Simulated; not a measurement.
# NaBeH3, PBE: a self-consistent calculation at fixed positions

Program: an electronic-structure code (development build), plane waves with its own PAW datasets. The cell is a slab in vacuum. It was generated, and needn't be a real material.

## Input

Lengths are in Å, energies in eV and positions fractional. Keys for the starting density, mixing and convergence are left out.

```yaml
crystal:
  lattice:
    - [3.257281, 0.0, 0.0]
    - [0.061429, -4.661997, 0.0]
    - [0.0, 0.0, 10.463189]
  atoms:
    - { symbol: Na, position: [0.504196, 0.104134, 0.168071] }
    - { symbol: Be, position: [0.012316, 0.616292, 0.164165] }
    - { symbol: H, position: [0.530111, 0.613662, 0.170478] }
    - { symbol: H, position: [0.002688, 0.41078, 0.065549] }
    - { symbol: H, position: [0.96788, 0.904585, 0.069596] }
kpoints:
  mp_grid: { grid: [6, 4, 1], shift: [0.5, 0.5, 0.0] }
magnetization:
  spin_polarized: false
scf:
  occupations: { method: fermi_dirac }
  lower_state_search: "off"
hamiltonian:
  pseudopotentials: { kind: paw }
  xc: pbe
basis:
  ecutwfc: 420
```

## Result

- Free energy: -1625.4283 eV per cell, -325.0857 eV per atom (its zero depends on the PAW datasets)
- Energy extrapolated to zero smearing: -1625.4282 eV per cell
- Valence electrons: 14
- k-points at the start of the run: 12
- Spin: not polarised

Electrons near each atom are the smooth valence density's integral over a sphere (radii in Å: Na 1.40, Be 1.31, H 0.66). The spheres may overlap, only waves up to 11 Å⁻¹ are summed, and the values aren't ionic charges.

| Atom | Electrons |
|---|---|
| Na 1 | 8.36 |
| Be 2 | 2.05 |
| H 3 | 0.65 |
| H 4 | 0.68 |
| H 5 | 0.63 |

Long-wave Fourier components of the smooth valence density, as its integral over the cell times exp(-iG·r), in electrons:

| h k l | d, Å | Re | Im |
|---|---|---|---|
| 0 0 1 | 10.463 | 7.62 | -10.7 |
| 0 0 2 | 5.232 | -3.81 | -10.2 |
| 0 1 0 | 4.662 | 4.47 | -3.20 |
| 0 1 1 | 4.258 | -0.63 | -5.52 |
| 0 1 -1 | 4.258 | 4.99 | 2.34 |
| 0 0 3 | 3.488 | -8.32 | -1.49 |
| 0 1 2 | 3.481 | -5.17 | -2.15 |
| 0 1 -2 | 3.481 | 0.43 | 5.53 |
| 1 0 0 | 3.257 | -5.42 | 0.43 |
| 1 0 1 | 3.110 | -1.58 | 5.68 |
| 1 0 -1 | 3.110 | -2.22 | -5.20 |
| 0 1 3 | 2.793 | -4.33 | 3.40 |
| 0 1 -3 | 2.793 | -4.52 | 3.08 |
| 1 0 2 | 2.765 | 4.83 | 4.42 |

This state isn't known to be the ground state.
